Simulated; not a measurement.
# Lu4O8Mg2, r2SCAN: a self-consistent calculation at fixed positions

Program: an electronic-structure code (development build), plane waves with its own PAW datasets. The cell is a known structure type with other elements put in, then strained and with its atoms displaced. It was generated, and needn't be a real material.

## Input

Lengths are in Å, energies in eV and positions fractional. Keys for the starting density, mixing and convergence are left out.

```yaml
crystal:
  lattice:
    - [-0.082136, 4.692816, 4.776477]
    - [4.667259, -0.034248, 4.728589]
    - [4.781342, 4.759011, -0.148332]
  atoms:
    - { symbol: Lu, position: [0.60355, 0.627419, 0.641598] }
    - { symbol: Lu, position: [0.119841, 0.628481, 0.611254] }
    - { symbol: Lu, position: [0.645569, 0.618932, 0.145346] }
    - { symbol: Lu, position: [0.613759, 0.093474, 0.623412] }
    - { symbol: O, position: [0.348922, 0.394277, 0.377248] }
    - { symbol: O, position: [0.349476, 0.864634, 0.904089] }
    - { symbol: O, position: [0.358531, 0.36623, 0.87746] }
    - { symbol: O, position: [0.859348, 0.396084, 0.871323] }
    - { symbol: O, position: [0.85881, 0.375969, 0.394032] }
    - { symbol: O, position: [0.867488, 0.879167, 0.902248] }
    - { symbol: O, position: [0.362097, 0.885115, 0.376927] }
    - { symbol: O, position: [0.88568, 0.875088, 0.344612] }
    - { symbol: Mg, position: [0.038917, 0.957289, 0.001438] }
    - { symbol: Mg, position: [0.230242, 0.258938, 0.265553] }
kpoints:
  mp_grid: { grid: [3, 4, 3], shift: [0.5, 0.0, 0.5] }
magnetization:
  spin_polarized: false
scf:
  occupations: { method: fermi_dirac }
  lower_state_search: "off"
hamiltonian:
  pseudopotentials: { kind: paw }
  xc: r2scan
basis:
  ecutwfc: 500
```

## Result

- Free energy: -67398.6395 eV per cell, -4814.1885 eV per atom (its zero depends on the PAW datasets)
- Energy extrapolated to zero smearing: -67398.6395 eV per cell
- Valence electrons: 168
- k-points at the start of the run: 19
- Spin: not polarised

Electrons near each atom are the smooth valence density's integral over a sphere (radii in Å: Lu 1.40, O 0.95, Mg 1.40). The spheres may overlap, only waves up to 11 Å⁻¹ are summed, and the values aren't ionic charges.

| Atom | Electrons |
|---|---|
| Lu 1 | 22.81 |
| Lu 2 | 22.84 |
| Lu 3 | 22.83 |
| Lu 4 | 22.70 |
| O 5 | 5.69 |
| O 6 | 5.74 |
| O 7 | 5.62 |
| O 8 | 5.63 |
| O 9 | 5.69 |
| O 10 | 5.66 |
| O 11 | 5.67 |
| O 12 | 5.65 |
| Mg 13 | 10.13 |
| Mg 14 | 9.28 |

Long-wave Fourier components of the smooth valence density, as its integral over the cell times exp(-iG·r), in electrons:

| h k l | d, Å | Re | Im |
|---|---|---|---|
| 0 0 1 | 5.642 | -23.2 | 18.7 |
| 1 0 0 | 5.539 | -20.2 | 17.8 |
| 0 1 0 | 5.467 | -20.7 | 28.4 |
| 1 1 1 | 5.416 | -17.6 | -22.1 |
| 1 1 0 | 4.823 | -4.30 | -0.79 |
| 0 1 1 | 4.762 | -0.26 | 2.87 |
| 1 0 1 | 4.742 | 4.62 | -3.05 |
| 1 0 -1 | 3.460 | 14.3 | 7.11 |
| 0 1 -1 | 3.417 | 14.9 | -0.84 |
| 1 1 2 | 3.371 | 15.2 | 13.4 |
| 1 -1 0 | 3.350 | 13.4 | -2.51 |
| 2 1 1 | 3.347 | 12.6 | -5.53 |
| 1 2 1 | 3.322 | 16.1 | -4.50 |
| 1 1 -1 | 2.953 | 30.8 | -29.0 |

This state isn't known to be the ground state.
